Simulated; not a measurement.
# BSc3Sn, a composed functional: a self-consistent calculation at fixed positions

Program: an electronic-structure code (development build), plane waves with its own PAW datasets. The cell is a crystal's, with a point defect. It was generated, and needn't be a real material.

## Input

Lengths are in Å, energies in eV and positions fractional. Keys for the starting density, mixing and convergence are left out.

```yaml
crystal:
  lattice:
    - [4.553949, -0.022078, -0.039833]
    - [-0.022078, 4.52769, 0.055316]
    - [-0.039833, 0.055316, 4.485366]
  atoms:
    - { symbol: B, position: [0.550995, 0.44906, 0.538326] }
    - { symbol: Sc, position: [0.993519, 0.001969, 0.982554] }
    - { symbol: Sc, position: [0.02222, 0.434962, 0.482369] }
    - { symbol: Sc, position: [0.462266, 0.937176, 0.495089] }
    - { symbol: Sn, position: [0.549801, 0.49959, 0.992812] }
kpoints:
  mp_grid: { grid: [2, 2, 2], shift: [0, 0, 0] }
magnetization:
  spin_polarized: false
scf:
  occupations: { method: fermi_dirac, width: 0.1086 }
hamiltonian:
  pseudopotentials: { kind: paw }
  xc:
    exchange: pbe
    correlation: pbe
    exx: { coeff: 0.246, omega: 0.203 }
basis:
  ecutwfc: 420
```

## Result

The hybrid ran on the mesh above. Its free energy and density were then corrected to a 4×4×4 mesh, by adding the change that a PBE run showed between the two meshes.

- Free energy: -12591.3474 eV per cell, -2518.2695 eV per atom (its zero depends on the PAW datasets)
- Valence electrons: 50
- k-points at the start of the run: 8
- Spin: not polarised

Electrons near each atom are the smooth valence density's integral over a sphere (radii in Å: B 1.15, Sc 1.40, Sn 1.40). The spheres may overlap, only waves up to 11 Å⁻¹ are summed, and the values aren't ionic charges.

| Atom | Electrons |
|---|---|
| B 1 | 3.11 |
| Sc 2 | 9.49 |
| Sc 3 | 9.76 |
| Sc 4 | 9.72 |
| Sn 5 | 12.55 |

Long-wave Fourier components of the smooth valence density, as its integral over the cell times exp(-iG·r), in electrons:

| h k l | d, Å | Re | Im |
|---|---|---|---|
| 1 0 0 | 4.553 | -3.89 | 1.26 |
| 0 1 0 | 4.527 | -4.53 | -0.94 |
| 0 0 1 | 4.484 | 0.05 | 0.70 |
| 1 -1 0 | 3.225 | 3.95 | 1.18 |
| 0 1 1 | 3.225 | -0.74 | 0.94 |
| 1 0 -1 | 3.223 | 0.16 | 5.47 |
| 1 1 0 | 3.195 | 4.72 | -8.14 |
| 1 0 1 | 3.167 | -0.68 | 4.27 |
| 0 1 -1 | 3.147 | -0.59 | 0.02 |
| 1 -1 -1 | 2.656 | 21.2 | -6.88 |
| 1 1 1 | 2.608 | 20.6 | 4.62 |
| 1 1 -1 | 2.596 | 20.9 | 0.76 |
| 1 -1 1 | 2.582 | 21.7 | -3.10 |
| 2 0 0 | 2.277 | 19.2 | -2.80 |

This state isn't known to be the ground state.
